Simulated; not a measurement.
# Mg2Ba2Ge2, PBE: a self-consistent calculation at fixed positions

Program: an electronic-structure code (development build), plane waves with its own PAW datasets. The cell is strained, with displaced atoms. It was generated, and needn't be a real material.

## Input

Lengths are in Å, energies in eV and positions fractional. Keys for the starting density, mixing and convergence are left out.

```yaml
crystal:
  lattice:
    - [4.744862, -0.041711, 0.005161]
    - [-0.041711, 4.740296, 0.030004]
    - [0.00881, 0.051213, 8.156094]
  atoms:
    - { symbol: Mg, position: [0.080957, 0.97106, 0.005042] }
    - { symbol: Mg, position: [0.469814, 0.489844, 0.023462] }
    - { symbol: Ba, position: [0.54686, 0.990646, 0.653783] }
    - { symbol: Ba, position: [0.975472, 0.495077, 0.372468] }
    - { symbol: Ge, position: [0.495757, 0.922818, 0.213965] }
    - { symbol: Ge, position: [0.043301, 0.505655, 0.815785] }
kpoints:
  mp_grid: { grid: [4, 4, 3], shift: [0.0, 0.0, 0.0] }
magnetization:
  spin_polarized: false
scf:
  occupations: { method: fermi_dirac }
  lower_state_search: "off"
hamiltonian:
  pseudopotentials: { kind: paw }
  xc: pbe
basis:
  ecutwfc: 420
```

## Result

- Free energy: -24339.1729 eV per cell, -4056.5288 eV per atom (its zero depends on the PAW datasets)
- Energy extrapolated to zero smearing: -24339.1484 eV per cell
- Valence electrons: 68
- k-points at the start of the run: 26
- Spin: not polarised

Electrons near each atom are the smooth valence density's integral over a sphere (radii in Å: Mg 1.40, Ba 1.40, Ge 1.40). The spheres may overlap, only waves up to 11 Å⁻¹ are summed, and the values aren't ionic charges.

| Atom | Electrons |
|---|---|
| Mg 1 | 8.95 |
| Mg 2 | 9.00 |
| Ba 3 | 7.38 |
| Ba 4 | 7.37 |
| Ge 5 | 12.92 |
| Ge 6 | 12.88 |

Long-wave Fourier components of the smooth valence density, as the integral over the cell of the density times exp(-iG·r), in electrons:

| h k l | d, Å | Re | Im |
|---|---|---|---|
| 0 0 1 | 8.156 | 16.4 | -1.58 |
| 1 0 0 | 4.744 | -1.17 | -6.52 |
| 0 1 0 | 4.739 | -1.51 | 7.19 |
| 0 1 1 | 4.120 | 2.77 | -8.90 |
| 1 0 1 | 4.105 | 1.78 | 5.96 |
| 1 0 -1 | 4.097 | -1.18 | -22.2 |
| 0 0 2 | 4.078 | -4.53 | 0.93 |
| 0 1 -1 | 4.075 | -6.07 | 13.4 |
| 1 -1 0 | 3.383 | -14.3 | 4.18 |
| 1 1 0 | 3.324 | -12.5 | -2.26 |
| 1 -1 -1 | 3.133 | 10.6 | -0.60 |
| 1 -1 1 | 3.117 | 12.1 | -3.82 |
| 0 1 2 | 3.111 | -0.13 | -20.0 |
| 1 0 2 | 3.096 | 4.68 | 16.5 |

This state isn't known to be the ground state.
